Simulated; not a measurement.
# Sn3Yb, PBE with spin-orbit coupling: a self-consistent calculation at fixed positions

Program: an electronic-structure code (development build), plane waves with its own PAW datasets. The cell matches entry 1541075 of the Crystallography Open Database, at 0.969 times its volume per atom.

## Input

Lengths are in Å, energies in eV and positions fractional. Keys for the starting density, mixing and convergence are left out.

```yaml
crystal:
  lattice:
    - [4.63407648, 0.0, 0.0]
    - [0.0, 4.63407648, 0.0]
    - [0.0, 0.0, 4.63407648]
  atoms:
    - { symbol: Sn, position: [0.0, 0.5, 0.5] }
    - { symbol: Sn, position: [0.5, 0.0, 0.5] }
    - { symbol: Sn, position: [0.5, 0.5, 0.0] }
    - { symbol: Yb, position: [0.0, 0.0, 0.0], spin: 1, spin_axis: [0.0, 0.0, 1.0] }
kpoints:
  mp_grid: { grid: [4, 4, 4], shift: [0.5, 0.5, 0.5] }
magnetization:
  noncollinear: true
  spin_orbit: true
scf:
  occupations: { method: fermi_dirac }
hamiltonian:
  pseudopotentials: { kind: paw_fr }
  xc: pbe
basis:
  ecutwfc: 420
```

## Result

- Free energy: -31891.7526 eV per cell, -7972.9381 eV per atom (its zero depends on the PAW datasets)
- Energy extrapolated to zero smearing: -31891.6986 eV per cell
- Valence electrons: 66
- k-points at the start of the run: 6
- Spin: spinor wavefunctions, with every site's spin moment under 0.01 μB

Electrons near each atom are the smooth valence density's integral over a sphere (radii in Å: Sn 1.40, Yb 1.40). The spheres may overlap, only waves up to 11 Å⁻¹ are summed, and the values aren't ionic charges.

| Atom | Electrons |
|---|---|
| Sn 1 | 12.25 |
| Sn 2 | 12.25 |
| Sn 3 | 12.25 |
| Yb 4 | 22.05 |

Long-wave Fourier components of the smooth valence density, as its integral over the cell times exp(-iG·r), in electrons:

| h k l | d, Å | Re | Im |
|---|---|---|---|
| 0 0 1 | 4.634 | 9.12 | 0.00 |
| 0 1 0 | 4.634 | 9.12 | 0.00 |
| 1 0 0 | 4.634 | 9.12 | 0.00 |
| 0 1 1 | 3.277 | 8.42 | 0.00 |
| 0 1 -1 | 3.277 | 8.42 | 0.00 |
| 1 0 1 | 3.277 | 8.42 | 0.00 |
| 1 0 -1 | 3.277 | 8.42 | 0.00 |
| 1 1 0 | 3.277 | 8.42 | 0.00 |
| 1 -1 0 | 3.277 | 8.42 | 0.00 |
| 1 1 1 | 2.675 | 37.2 | 0.00 |
| 1 1 -1 | 2.675 | 37.2 | 0.00 |
| 1 -1 1 | 2.675 | 37.2 | 0.00 |
| 1 -1 -1 | 2.675 | 37.2 | 0.00 |
| 0 0 2 | 2.317 | 32.4 | 0.00 |

This state isn't known to be the ground state.
